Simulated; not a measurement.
# Nd4Pb2Zn10, PBE: a self-consistent calculation at fixed positions

Program: an electronic-structure code (development build), plane waves with its own PAW datasets. The cell matches entry 4335669 of the Crystallography Open Database, at 1.024 times its volume per atom.

## Input

Lengths are in Å, energies in eV and positions fractional. Keys for the starting density, mixing and convergence are left out.

```yaml
crystal:
  lattice:
    - [4.495302, 0.0, 0.0]
    - [2.247651, -8.377911, 0.0]
    - [0.0, 0.0, -9.192114]
  atoms:
    - { symbol: Nd, position: [0.79623, 0.40754, 0.75] }
    - { symbol: Nd, position: [0.20377, 0.59246, 0.25] }
    - { symbol: Nd, position: [0.0, 0.0, 0.0] }
    - { symbol: Nd, position: [0.0, 0.0, 0.5] }
    - { symbol: Pb, position: [0.44645, 0.1071, 0.75] }
    - { symbol: Pb, position: [0.55355, 0.8929, 0.25] }
    - { symbol: Zn, position: [0.18524, 0.62952, 0.89111] }
    - { symbol: Zn, position: [0.81476, 0.37048, 0.39111] }
    - { symbol: Zn, position: [0.81476, 0.37048, 0.10889] }
    - { symbol: Zn, position: [0.18524, 0.62952, 0.60889] }
    - { symbol: Zn, position: [0.34238, 0.31524, 0.98427] }
    - { symbol: Zn, position: [0.65762, 0.68476, 0.48427] }
    - { symbol: Zn, position: [0.65762, 0.68476, 0.01573] }
    - { symbol: Zn, position: [0.34238, 0.31524, 0.51573] }
    - { symbol: Zn, position: [0.60771, 0.78458, 0.75] }
    - { symbol: Zn, position: [0.39229, 0.21542, 0.25] }
kpoints:
  mp_grid: { grid: [4, 2, 2], shift: [0.0, 0.0, 0.5] }
magnetization:
  spin_polarized: false
scf:
  occupations: { method: fermi_dirac }
  lower_state_search: "off"
hamiltonian:
  pseudopotentials: { kind: paw }
  xc: pbe
basis:
  ecutwfc: 420
```

## Result

- Free energy: -86326.3060 eV per cell, -5395.3941 eV per atom (its zero depends on the PAW datasets)
- Energy extrapolated to zero smearing: -86324.9933 eV per cell
- Valence electrons: 204
- k-points at the start of the run: 6
- Spin: not polarised

Electrons near each atom are the smooth valence density's integral over a sphere (radii in Å: Nd 1.40, Pb 1.40, Zn 1.40). The spheres may overlap, only waves up to 11 Å⁻¹ are summed, and the values aren't ionic charges.

| Atom | Electrons |
|---|---|
| Nd 1 | 11.52 |
| Nd 2 | 11.52 |
| Nd 3 | 11.45 |
| Nd 4 | 11.45 |
| Pb 5 | 12.23 |
| Pb 6 | 12.23 |
| Zn 7 | 11.33 |
| Zn 8 | 11.33 |
| Zn 9 | 11.33 |
| Zn 10 | 11.33 |
| Zn 11 | 11.36 |
| Zn 12 | 11.36 |
| Zn 13 | 11.36 |
| Zn 14 | 11.36 |
| Zn 15 | 11.23 |
| Zn 16 | 11.23 |

Long-wave Fourier components of the smooth valence density, as its integral over the cell times exp(-iG·r), in electrons:

| h k l | d, Å | Re | Im |
|---|---|---|---|
| 0 1 0 | 8.378 | -20.5 | 0.00 |
| 0 1 1 | 6.192 | -10.0 | 0.00 |
| 0 1 -1 | 6.192 | 10.0 | 0.00 |
| 0 0 2 | 4.596 | 6.66 | 0.00 |
| 1 0 0 | 4.342 | -16.7 | 0.00 |
| 1 1 0 | 4.342 | -16.7 | 0.00 |
| 0 2 0 | 4.189 | -17.1 | 0.00 |
| 0 1 2 | 4.029 | -7.43 | 0.00 |
| 0 1 -2 | 4.029 | -7.43 | 0.00 |
| 1 0 1 | 3.926 | 3.19 | 0.00 |
| 1 0 -1 | 3.926 | -3.19 | 0.00 |
| 1 1 1 | 3.926 | -3.19 | 0.00 |
| 1 1 -1 | 3.926 | 3.19 | 0.00 |
| 0 2 1 | 3.812 | 16.0 | 0.00 |

This state isn't known to be the ground state.
